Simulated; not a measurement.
# Pd2Au2, LDA: a self-consistent calculation at fixed positions

Program: an electronic-structure code (development build), plane waves with its own PAW datasets. The cell is a known structure type with other elements put in, at an estimated volume. It was generated, and needn't be a real material.

## Input

Lengths are in Å, energies in eV and positions fractional. Keys for the starting density, mixing and convergence are left out.

```yaml
crystal:
  lattice:
    - [3.62499079, 0.0, 0.0]
    - [0.0, 3.62499079, 0.0]
    - [0.0, 0.0, 5.30679353]
  atoms:
    - { symbol: Pd, position: [0.0, 0.0, 0.0], spin: 1, spin_axis: [0.34315, -0.812, 0.47212] }
    - { symbol: Pd, position: [0.5, 0.5, 0.0], spin: 1, spin_axis: [0.18841, 0.92302, 0.33545] }
    - { symbol: Au, position: [0.0, 0.5, 0.26561] }
    - { symbol: Au, position: [0.5, 0.0, 0.73439] }
kpoints:
  mp_grid: { grid: [5, 5, 4], shift: [0.0, 0.0, 0.5] }
magnetization:
  noncollinear: true
  spin_orbit: false
scf:
  occupations: { method: fermi_dirac }
hamiltonian:
  pseudopotentials: { kind: paw }
  xc: lda
basis:
  ecutwfc: 420
```

## Result

- Free energy: -39410.8885 eV per cell, -9852.7221 eV per atom (its zero depends on the PAW datasets)
- Energy extrapolated to zero smearing: -39410.8215 eV per cell
- Valence electrons: 74
- k-points at the start of the run: 12
- Spin: spinor wavefunctions, with every site's spin moment under 0.01 μB

Electrons near each atom are the smooth valence density's integral over a sphere (radii in Å: Pd 1.40, Au 1.40). The spheres may overlap, only waves up to 11 Å⁻¹ are summed, and the values aren't ionic charges.

| Atom | Electrons |
|---|---|
| Pd 1 | 18.44 |
| Pd 2 | 18.44 |
| Au 3 | 18.50 |
| Au 4 | 18.50 |

Long-wave Fourier components of the smooth valence density, as its integral over the cell times exp(-iG·r), in electrons:

| h k l | d, Å | Re | Im |
|---|---|---|---|
| 0 0 1 | 5.307 | 27.8 | 0.00 |
| 0 1 1 | 2.993 | 0.00 | 23.2 |
| 0 1 -1 | 2.993 | 0.00 | -23.2 |
| 1 0 1 | 2.993 | 0.00 | -23.2 |
| 1 0 -1 | 2.993 | 0.00 | 23.2 |
| 0 0 2 | 2.653 | 0.45 | 0.00 |
| 1 1 0 | 2.563 | 0.23 | 0.00 |
| 1 -1 0 | 2.563 | 0.23 | 0.00 |
| 1 1 1 | 2.308 | 19.6 | 0.00 |
| 1 1 -1 | 2.308 | 19.6 | 0.00 |
| 1 -1 1 | 2.308 | 19.6 | 0.00 |
| 1 -1 -1 | 2.308 | 19.6 | 0.00 |
| 0 1 2 | 2.141 | 0.00 | -2.88 |
| 0 1 -2 | 2.141 | 0.00 | 2.88 |

This state isn't known to be the ground state.
